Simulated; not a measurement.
# F2CH2, HSE06: a self-consistent calculation at fixed positions

Program: an electronic-structure code (development build), plane waves with its own PAW datasets. The cell is a known structure type with other elements put in, at an estimated volume. It was generated, and needn't be a real material.

## Input

Lengths are in Å, energies in eV and positions fractional. Keys for the starting density, mixing and convergence are left out.

```yaml
crystal:
  lattice:
    - [-2.633891, 0.0, 1.709573]
    - [2.633891, 0.0, 1.709573]
    - [0.0, 4.708934, 1.709573]
  atoms:
    - { symbol: F, position: [0.10695, 0.10695, 0.272] }
    - { symbol: F, position: [0.37895, 0.37895, 0.728] }
    - { symbol: C, position: [0.99625, 0.99625, 0.0] }
    - { symbol: H, position: [0.76067, 0.98633, 0.0] }
    - { symbol: H, position: [0.98633, 0.76067, 0.0] }
kpoints:
  mp_grid: { grid: [4, 4, 2], shift: [0, 0, 0] }
magnetization:
  spin_polarized: false
scf:
  occupations: { method: fermi_dirac }
hamiltonian:
  pseudopotentials: { kind: paw }
  xc: hse06
basis:
  ecutwfc: 420
```

## Result

The hybrid ran on the mesh above. Its free energy and density were then corrected to a 7×7×4 mesh, by adding the change that a PBE run showed between the two meshes.

- Free energy: -1887.5561 eV per cell, -377.5112 eV per atom (its zero depends on the PAW datasets)
- Valence electrons: 20
- k-points at the start of the run: 14
- Spin: not polarised

Electrons near each atom are the smooth valence density's integral over a sphere (radii in Å: F 0.96, C 1.06, H 0.66). The spheres may overlap, only waves up to 11 Å⁻¹ are summed, and the values aren't ionic charges.

| Atom | Electrons |
|---|---|
| F 1 | 6.70 |
| F 2 | 6.70 |
| C 3 | 5.07 |
| H 4 | 1.52 |
| H 5 | 1.52 |

Long-wave Fourier components of the smooth valence density, as its integral over the cell times exp(-iG·r), in electrons:

| h k l | d, Å | Re | Im |
|---|---|---|---|
| 0 0 1 | 4.709 | 2.85 | 0.00 |
| 0 1 0 | 2.744 | 3.00 | -5.88 |
| 0 1 1 | 2.744 | 3.00 | -5.88 |
| 1 0 0 | 2.744 | 3.00 | -5.88 |
| 1 0 1 | 2.744 | 3.00 | -5.88 |
| 1 -1 0 | 2.634 | 12.0 | 0.00 |
| 0 0 2 | 2.354 | -6.02 | 0.00 |
| 1 -1 1 | 2.299 | 0.56 | 0.00 |
| 1 -1 -1 | 2.299 | 0.56 | 0.00 |
| 0 1 2 | 2.117 | 1.70 | 7.81 |
| 0 1 -1 | 2.117 | 1.70 | 7.81 |
| 1 0 2 | 2.117 | 1.70 | 7.81 |
| 1 0 -1 | 2.117 | 1.70 | 7.81 |
| 1 -1 2 | 1.755 | -5.35 | 0.00 |

This state isn't known to be the ground state.
